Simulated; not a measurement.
# MgNa3F6, PBE: a self-consistent calculation at fixed positions

Program: an electronic-structure code (development build), plane waves with its own PAW datasets. The cell is a known structure type with other elements put in, at an estimated volume. It was generated, and needn't be a real material.

## Input

Lengths are in Å, energies in eV and positions fractional. Keys for the starting density, mixing and convergence are left out.

```yaml
crystal:
  lattice:
    - [0.0, 5.675633, 0.0]
    - [2.840842, -2.837816, 4.015142]
    - [2.840842, 2.837816, -4.015142]
  atoms:
    - { symbol: Mg, position: [0.0, 0.0, 0.0] }
    - { symbol: Na, position: [0.5, 0.5, 0.5] }
    - { symbol: Na, position: [0.7501, 0.2501, 0.7499] }
    - { symbol: Na, position: [0.2499, 0.7499, 0.2501] }
    - { symbol: F, position: [0.2186, 0.2186, 0.7814] }
    - { symbol: F, position: [0.7814, 0.7814, 0.2186] }
    - { symbol: F, position: [0.216, 0.2335, 0.2335] }
    - { symbol: F, position: [0.784, 0.7665, 0.7665] }
    - { symbol: F, position: [0.784, 0.2335, 0.2335] }
    - { symbol: F, position: [0.216, 0.7665, 0.7665] }
kpoints:
  mp_grid: { grid: [4, 4, 4], shift: [0.0, 0.0, 0.0] }
magnetization:
  spin_polarized: false
scf:
  occupations: { method: cold, width: 0.0288 }
  lower_state_search: "off"
hamiltonian:
  pseudopotentials: { kind: paw }
  xc: pbe
basis:
  ecutwfc: 420
```

## Result

- Free energy: -11240.9777 eV per cell, -1124.0978 eV per atom (its zero depends on the PAW datasets)
- Energy extrapolated to zero smearing: -11240.9768 eV per cell
- Valence electrons: 79
- k-points at the start of the run: 18
- Spin: not polarised

Electrons near each atom are the smooth valence density's integral over a sphere (radii in Å: Mg 1.40, Na 1.40, F 0.96). The spheres may overlap, only waves up to 11 Å⁻¹ are summed, and the values aren't ionic charges.

| Atom | Electrons |
|---|---|
| Mg 1 | 12.41 |
| Na 2 | 8.58 |
| Na 3 | 8.08 |
| Na 4 | 8.08 |
| F 5 | 6.71 |
| F 6 | 6.71 |
| F 7 | 6.70 |
| F 8 | 6.70 |
| F 9 | 6.70 |
| F 10 | 6.70 |

Long-wave Fourier components of the smooth valence density, as its integral over the cell times exp(-iG·r), in electrons:

| h k l | d, Å | Re | Im |
|---|---|---|---|
| 0 1 0 | 4.638 | 5.76 | 0.00 |
| 0 0 1 | 4.638 | 5.76 | 0.00 |
| 1 -1 1 | 4.635 | 8.60 | 0.00 |
| 1 0 0 | 4.635 | 8.60 | 0.00 |
| 1 -1 0 | 4.015 | 13.7 | 0.00 |
| 1 0 1 | 4.015 | 13.7 | 0.00 |
| 0 1 -1 | 4.015 | 14.1 | 0.00 |
| 0 1 1 | 2.841 | 16.3 | 0.00 |
| 1 -2 1 | 2.839 | 17.1 | 0.00 |
| 1 1 0 | 2.839 | 17.1 | 0.00 |
| 1 -1 2 | 2.839 | 17.1 | 0.00 |
| 1 0 -1 | 2.839 | 17.1 | 0.00 |
| 2 -1 1 | 2.838 | 17.7 | 0.00 |
| 1 0 2 | 2.422 | -1.65 | 0.00 |

This state isn't known to be the ground state.
